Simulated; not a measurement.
# AgSb2F12, r2SCAN: a self-consistent calculation at fixed positions

Program: an electronic-structure code (development build), plane waves with its own PAW datasets. The cell is strained, with displaced atoms. It was generated, and needn't be a real material.

## Input

Lengths are in Å, energies in eV and positions fractional. Keys for the starting density, mixing and convergence are left out.

```yaml
crystal:
  lattice:
    - [5.367554, 0.00785, 0.048414]
    - [2.355613, 5.103202, 0.179962]
    - [0.236233, 2.637696, 8.520573]
  atoms:
    - { symbol: Ag, position: [0.507641, 0.487269, 0.47369] }
    - { symbol: Sb, position: [0.679042, 0.038338, 0.239128] }
    - { symbol: Sb, position: [0.277523, 0.972948, 0.789044] }
    - { symbol: F, position: [0.343382, 0.270267, 0.22139] }
    - { symbol: F, position: [0.651701, 0.781454, 0.766164] }
    - { symbol: F, position: [0.776129, 0.172115, 0.38218] }
    - { symbol: F, position: [0.227797, 0.790368, 0.623386] }
    - { symbol: F, position: [0.62705, 0.762573, 0.156344] }
    - { symbol: F, position: [0.288288, 0.253182, 0.862651] }
    - { symbol: F, position: [0.802921, 0.257269, 0.052818] }
    - { symbol: F, position: [0.14693, 0.749169, 0.938429] }
    - { symbol: F, position: [0.683738, 0.770055, 0.432745] }
    - { symbol: F, position: [0.31598, 0.234343, 0.574747] }
    - { symbol: F, position: [0.036684, 0.800125, 0.297344] }
    - { symbol: F, position: [0.87773, 0.200916, 0.679647] }
kpoints:
  mp_grid: { grid: [4, 4, 2], shift: [0.5, 0.0, 0.5] }
magnetization:
  spin_polarized: false
scf:
  occupations: { method: cold, width: 0.2083 }
  lower_state_search: "off"
hamiltonian:
  pseudopotentials: { kind: paw }
  xc: r2scan
basis:
  ecutwfc: 500
```

## Result

- Free energy: -30314.5561 eV per cell, -2020.9704 eV per atom (its zero depends on the PAW datasets)
- Energy extrapolated to zero smearing: -30314.5398 eV per cell
- Valence electrons: 133
- k-points at the start of the run: 16
- Spin: not polarised

Electrons near each atom are the smooth valence density's integral over a sphere (radii in Å: Ag 1.40, Sb 1.40, F 0.96). The spheres may overlap, only waves up to 11 Å⁻¹ are summed, and the values aren't ionic charges.

| Atom | Electrons |
|---|---|
| Ag 1 | 17.79 |
| Sb 2 | 14.80 |
| Sb 3 | 13.63 |
| F 4 | 6.87 |
| F 5 | 6.72 |
| F 6 | 6.82 |
| F 7 | 6.65 |
| F 8 | 6.69 |
| F 9 | 6.70 |
| F 10 | 6.68 |
| F 11 | 6.72 |
| F 12 | 6.79 |
| F 13 | 6.72 |
| F 14 | 6.84 |
| F 15 | 6.69 |

Long-wave Fourier components of the smooth valence density, as the integral over the cell of the density times exp(-iG·r), in electrons:

| h k l | d, Å | Re | Im |
|---|---|---|---|
| 0 0 1 | 8.432 | -17.5 | -3.19 |
| 0 1 1 | 4.937 | 9.87 | 3.65 |
| 1 0 0 | 4.841 | -22.0 | 2.12 |
| 0 1 0 | 4.825 | 17.0 | -1.57 |
| 1 1 0 | 4.530 | 11.5 | 4.77 |
| 1 0 -1 | 4.413 | -15.7 | -11.6 |
| 1 1 1 | 4.377 | 14.6 | -3.08 |
| 0 0 2 | 4.216 | -12.3 | 6.50 |
| 1 0 1 | 4.012 | 43.4 | 1.25 |
| 0 1 2 | 3.857 | -40.8 | -3.55 |
| 0 1 -1 | 3.701 | 13.4 | -2.07 |
| 1 1 -1 | 3.691 | -40.1 | -2.89 |
| 1 1 2 | 3.455 | 16.0 | -0.61 |
| 1 0 -2 | 3.368 | -8.16 | 0.14 |

This state isn't known to be the ground state.
